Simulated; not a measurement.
# Ni2Ag2O4, r2SCAN: a self-consistent calculation at fixed positions

Program: an electronic-structure code (development build), plane waves with its own PAW datasets. The cell matches entry 1509486 of the Crystallography Open Database, at 1.049 times its volume per atom.

## Input

Lengths are in Å, energies in eV and positions fractional. Keys for the starting density, mixing and convergence are left out.

```yaml
crystal:
  lattice:
    - [1.49316615, 0.86208372, 6.22194561]
    - [-1.49316615, 0.86208372, 6.22194561]
    - [0.0, -3.44831455, 12.44389123]
  atoms:
    - { symbol: Ni, position: [0.5, 0.5, 0.25] }
    - { symbol: Ni, position: [0.5, 0.5, 0.75] }
    - { symbol: Ag, position: [0.0, 0.0, 0.0] }
    - { symbol: Ag, position: [0.0, 0.0, 0.5] }
    - { symbol: O, position: [0.1155, 0.1155, 0.05775] }
    - { symbol: O, position: [0.1155, 0.1155, 0.55775] }
    - { symbol: O, position: [0.8845, 0.8845, 0.44225] }
    - { symbol: O, position: [0.8845, 0.8845, 0.94225] }
kpoints:
  mp_grid: { grid: [7, 7, 4], shift: [0.5, 0.5, 0.0] }
magnetization:
  spin_polarized: true
scf:
  occupations: { method: gaussian, width: 0.078 }
hamiltonian:
  pseudopotentials: { kind: paw }
  xc: r2scan
basis:
  ecutwfc: 500
```

## Result

- Free energy: -29168.6621 eV per cell, -3646.0828 eV per atom (its zero depends on the PAW datasets)
- Energy extrapolated to zero smearing: -29168.6570 eV per cell
- Valence electrons: 98
- k-points at the start of the run: 60
- Spin: collinear
- Total spin moment of the cell: about 2.0 μB

Electrons near each atom are the smooth valence density's integral over a sphere (radii in Å: Ni 1.38, Ag 1.40, O 0.95). The spheres may overlap, only waves up to 11 Å⁻¹ are summed, and the values aren't ionic charges. The spin moments are the program's own, from other spheres that don't overlap.

| Atom | Electrons | Spin moment, μB |
|---|---|---|
| Ni 1 | 18.21 | 0.99 |
| Ni 2 | 18.21 | 0.99 |
| Ag 3 | 18.02 | -0.02 |
| Ag 4 | 18.02 | -0.02 |
| O 5 | 5.65 | -0.01 |
| O 6 | 5.65 | -0.01 |
| O 7 | 5.65 | -0.01 |
| O 8 | 5.65 | -0.01 |

Long-wave Fourier components of the smooth valence density, as its integral over the cell times exp(-iG·r), in electrons:

| h k l | d, Å | Re | Im |
|---|---|---|---|
| 1 1 2 | 6.222 | -11.9 | 0.00 |
| 2 2 4 | 3.111 | 46.8 | 0.00 |
| 0 0 2 | 2.562 | 9.19 | 0.00 |
| 0 1 0 | 2.562 | 9.19 | 0.00 |
| 1 0 0 | 2.562 | 9.19 | 0.00 |
| 1 1 0 | 2.492 | 47.8 | 0.00 |
| 1 0 2 | 2.492 | 47.8 | 0.00 |
| 0 1 2 | 2.492 | 47.8 | 0.00 |
| 2 1 2 | 2.262 | 28.9 | 0.00 |
| 1 2 2 | 2.262 | 28.9 | 0.00 |
| 1 1 4 | 2.262 | 28.9 | 0.00 |
| 2 2 2 | 2.126 | -15.1 | 0.00 |
| 2 1 4 | 2.126 | -15.1 | 0.00 |
| 1 2 4 | 2.126 | -15.1 | 0.00 |

This state isn't known to be the ground state.
